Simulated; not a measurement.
# ZnWO6Sr2, a composed functional: a self-consistent calculation at fixed positions

Program: an electronic-structure code (development build), plane waves with its own PAW datasets. The cell matches entry 1541623 of the Crystallography Open Database, at 1.007 times its volume per atom.

## Input

Lengths are in Å, energies in eV and positions fractional. Keys for the starting density, mixing and convergence are left out.

```yaml
crystal:
  lattice:
    - [0.0, 3.987744, 3.987744]
    - [3.987744, 0.0, 3.987744]
    - [3.987744, 3.987744, 0.0]
  atoms:
    - { symbol: Zn, position: [0.5, 0.5, 0.5] }
    - { symbol: W, position: [0.0, 0.0, 0.0] }
    - { symbol: O, position: [0.725, 0.275, 0.275] }
    - { symbol: O, position: [0.275, 0.725, 0.275] }
    - { symbol: O, position: [0.275, 0.725, 0.725] }
    - { symbol: O, position: [0.725, 0.275, 0.725] }
    - { symbol: O, position: [0.275, 0.275, 0.725] }
    - { symbol: O, position: [0.725, 0.725, 0.275] }
    - { symbol: Sr, position: [0.25, 0.25, 0.25] }
    - { symbol: Sr, position: [0.75, 0.75, 0.75] }
kpoints:
  mp_grid: { grid: [2, 2, 2], shift: [0, 0, 0] }
magnetization:
  spin_polarized: false
scf:
  occupations: { method: fermi_dirac }
hamiltonian:
  pseudopotentials: { kind: paw }
  xc:
    exchange: pbe
    correlation: pbe
    exx: { coeff: 0.116, omega: 0.178 }
basis:
  ecutwfc: 420
```

## Result

The hybrid ran on the mesh above. Its free energy and density were then corrected to a 4×4×4 mesh, by adding the change that a PBE run showed between the two meshes.

- Free energy: -24200.1044 eV per cell, -2420.0104 eV per atom (its zero depends on the PAW datasets)
- Valence electrons: 82
- k-points at the start of the run: 3
- Spin: not polarised

Electrons near each atom are the smooth valence density's integral over a sphere (radii in Å: Zn 1.40, W 1.40, O 0.95, Sr 1.40). The spheres may overlap, only waves up to 11 Å⁻¹ are summed, and the values aren't ionic charges.

| Atom | Electrons |
|---|---|
| Zn 1 | 14.28 |
| W 2 | 11.95 |
| O 3 | 5.68 |
| O 4 | 5.68 |
| O 5 | 5.68 |
| O 6 | 5.68 |
| O 7 | 5.68 |
| O 8 | 5.68 |
| Sr 9 | 8.00 |
| Sr 10 | 8.00 |

Long-wave Fourier components of the smooth valence density, as its integral over the cell times exp(-iG·r), in electrons:

| h k l | d, Å | Re | Im |
|---|---|---|---|
| 0 1 0 | 4.605 | -5.02 | 0.00 |
| 1 0 0 | 4.605 | -5.02 | 0.00 |
| 0 0 1 | 4.605 | -5.02 | 0.00 |
| 1 1 1 | 4.605 | -5.02 | 0.00 |
| 1 1 0 | 3.988 | 17.3 | 0.00 |
| 0 1 1 | 3.988 | 17.3 | 0.00 |
| 1 0 1 | 3.988 | 17.3 | 0.00 |
| 1 -1 0 | 2.820 | 15.4 | 0.00 |
| 0 1 -1 | 2.820 | 15.4 | 0.00 |
| 1 0 -1 | 2.820 | 15.4 | 0.00 |
| 1 2 1 | 2.820 | 15.4 | 0.00 |
| 2 1 1 | 2.820 | 15.4 | 0.00 |
| 1 1 2 | 2.820 | 15.4 | 0.00 |
| 0 2 1 | 2.405 | -1.03 | 0.00 |

This state isn't known to be the ground state.
